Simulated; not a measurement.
# H6Cs2Be2, a composed functional: a self-consistent calculation at fixed positions

Program: an electronic-structure code (development build), plane waves with its own PAW datasets. The cell is strained, with displaced atoms. It was generated, and needn't be a real material.

## Input

Lengths are in Å, energies in eV and positions fractional. Keys for the starting density, mixing and convergence are left out.

```yaml
crystal:
  lattice:
    - [5.058475, 0.064343, 0.02017]
    - [0.074934, 5.950275, -0.016367]
    - [-2.372582, -0.05113, 7.580989]
  atoms:
    - { symbol: H, position: [0.915796, 0.263227, 0.645001] }
    - { symbol: H, position: [0.087931, 0.75199, 0.365777] }
    - { symbol: Cs, position: [0.187245, 0.762373, 0.770492] }
    - { symbol: Cs, position: [0.839447, 0.235665, 0.236283] }
    - { symbol: H, position: [0.70236, 0.475748, 0.820618] }
    - { symbol: H, position: [0.291187, 0.96733, 0.17509] }
    - { symbol: H, position: [0.254102, 0.557261, 0.151268] }
    - { symbol: H, position: [0.684937, 0.059562, 0.831959] }
    - { symbol: Be, position: [0.753315, 0.253138, 0.753005] }
    - { symbol: Be, position: [0.219653, 0.750139, 0.230947] }
kpoints:
  mp_grid: { grid: [4, 3, 3], shift: [0.0, 0.5, 0.5] }
magnetization:
  spin_polarized: false
scf:
  occupations: { method: fermi_dirac }
  lower_state_search: "off"
hamiltonian:
  pseudopotentials: { kind: paw }
  xc: { exchange: { rpw86: 0.56, rpbe: 0.44 }, correlation: lda }
basis:
  ecutwfc: 420
```

## Result

- Free energy: -11836.4934 eV per cell, -1183.6493 eV per atom (its zero depends on the PAW datasets)
- Energy extrapolated to zero smearing: -11836.4934 eV per cell
- Valence electrons: 28
- k-points at the start of the run: 19
- Spin: not polarised

Electrons near each atom are the smooth valence density's integral over a sphere (radii in Å: H 0.66, Cs 1.40, Be 1.31). The spheres may overlap, only waves up to 11 Å⁻¹ are summed, and the values aren't ionic charges.

| Atom | Electrons |
|---|---|
| H 1 | 0.75 |
| H 2 | 0.73 |
| Cs 3 | 6.68 |
| Cs 4 | 6.68 |
| H 5 | 0.71 |
| H 6 | 0.72 |
| H 7 | 0.76 |
| H 8 | 0.73 |
| Be 9 | 2.23 |
| Be 10 | 2.27 |

Long-wave Fourier components of the smooth valence density, as its integral over the cell times exp(-iG·r), in electrons:

| h k l | d, Å | Re | Im |
|---|---|---|---|
| 0 0 1 | 7.590 | 2.54 | 0.12 |
| 0 1 0 | 5.949 | 0.96 | 0.07 |
| 1 0 0 | 4.833 | 6.22 | -0.54 |
| 1 0 -1 | 4.762 | -4.40 | 0.85 |
| 0 1 -1 | 4.695 | 6.23 | 0.70 |
| 0 1 1 | 4.669 | -6.11 | -0.05 |
| 0 0 2 | 3.795 | -12.7 | 0.12 |
| 1 1 0 | 3.793 | 11.5 | -0.56 |
| 1 1 -1 | 3.765 | 2.75 | -0.11 |
| 1 -1 0 | 3.710 | -11.2 | 0.23 |
| 1 -1 -1 | 3.672 | -4.18 | 0.32 |
| 1 0 1 | 3.622 | 0.54 | -1.45 |
| 1 0 -2 | 3.533 | -2.74 | 0.28 |
| 0 1 -2 | 3.208 | 1.48 | 0.03 |

This state isn't known to be the ground state.
